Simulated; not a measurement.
# Ru2AlNb, PBE: a self-consistent calculation at fixed positions

Program: an electronic-structure code (development build), plane waves with its own PAW datasets. The cell matches entry 1523383 of the Crystallography Open Database, at 0.970 times its volume per atom.

## Input

Lengths are in Å, energies in eV and positions fractional. Keys for the starting density, mixing and convergence are left out.

```yaml
crystal:
  lattice:
    - [0.0, 3.03630055, 3.03630055]
    - [3.03630055, 0.0, 3.03630055]
    - [3.03630055, 3.03630055, 0.0]
  atoms:
    - { symbol: Ru, position: [0.25, 0.25, 0.25] }
    - { symbol: Ru, position: [0.75, 0.75, 0.75] }
    - { symbol: Al, position: [0.0, 0.0, 0.0] }
    - { symbol: Nb, position: [0.5, 0.5, 0.5] }
kpoints:
  mp_grid: { grid: [5, 5, 5], shift: [0.0, 0.0, 0.0] }
magnetization:
  spin_polarized: false
scf:
  occupations: { method: fermi_dirac }
  lower_state_search: "off"
hamiltonian:
  pseudopotentials: { kind: paw }
  xc: pbe
basis:
  ecutwfc: 420
```

## Result

- Free energy: -16849.6204 eV per cell, -4212.4051 eV per atom (its zero depends on the PAW datasets)
- Energy extrapolated to zero smearing: -16849.6134 eV per cell
- Valence electrons: 48
- k-points at the start of the run: 10
- Spin: not polarised

Electrons near each atom are the smooth valence density's integral over a sphere (radii in Å: Ru 1.40, Al 1.40, Nb 1.40). The spheres may overlap, only waves up to 11 Å⁻¹ are summed, and the values aren't ionic charges.

| Atom | Electrons |
|---|---|
| Ru 1 | 15.50 |
| Ru 2 | 15.50 |
| Al 3 | 2.66 |
| Nb 4 | 11.70 |

Long-wave Fourier components of the smooth valence density, as its integral over the cell times exp(-iG·r), in electrons:

| h k l | d, Å | Re | Im |
|---|---|---|---|
| 0 0 1 | 3.506 | -6.99 | 0.00 |
| 0 1 0 | 3.506 | -6.99 | 0.00 |
| 1 0 0 | 3.506 | -6.99 | 0.00 |
| 1 1 1 | 3.506 | -6.99 | 0.00 |
| 0 1 1 | 3.036 | -12.1 | 0.00 |
| 1 0 1 | 3.036 | -12.1 | 0.00 |
| 1 1 0 | 3.036 | -12.1 | 0.00 |
| 0 1 -1 | 2.147 | 17.0 | 0.00 |
| 1 0 -1 | 2.147 | 17.0 | 0.00 |
| 1 1 2 | 2.147 | 17.0 | 0.00 |
| 1 -1 0 | 2.147 | 17.0 | 0.00 |
| 1 2 1 | 2.147 | 17.0 | 0.00 |
| 2 1 1 | 2.147 | 17.0 | 0.00 |
| 0 1 2 | 1.831 | -3.22 | 0.00 |

This state isn't known to be the ground state.
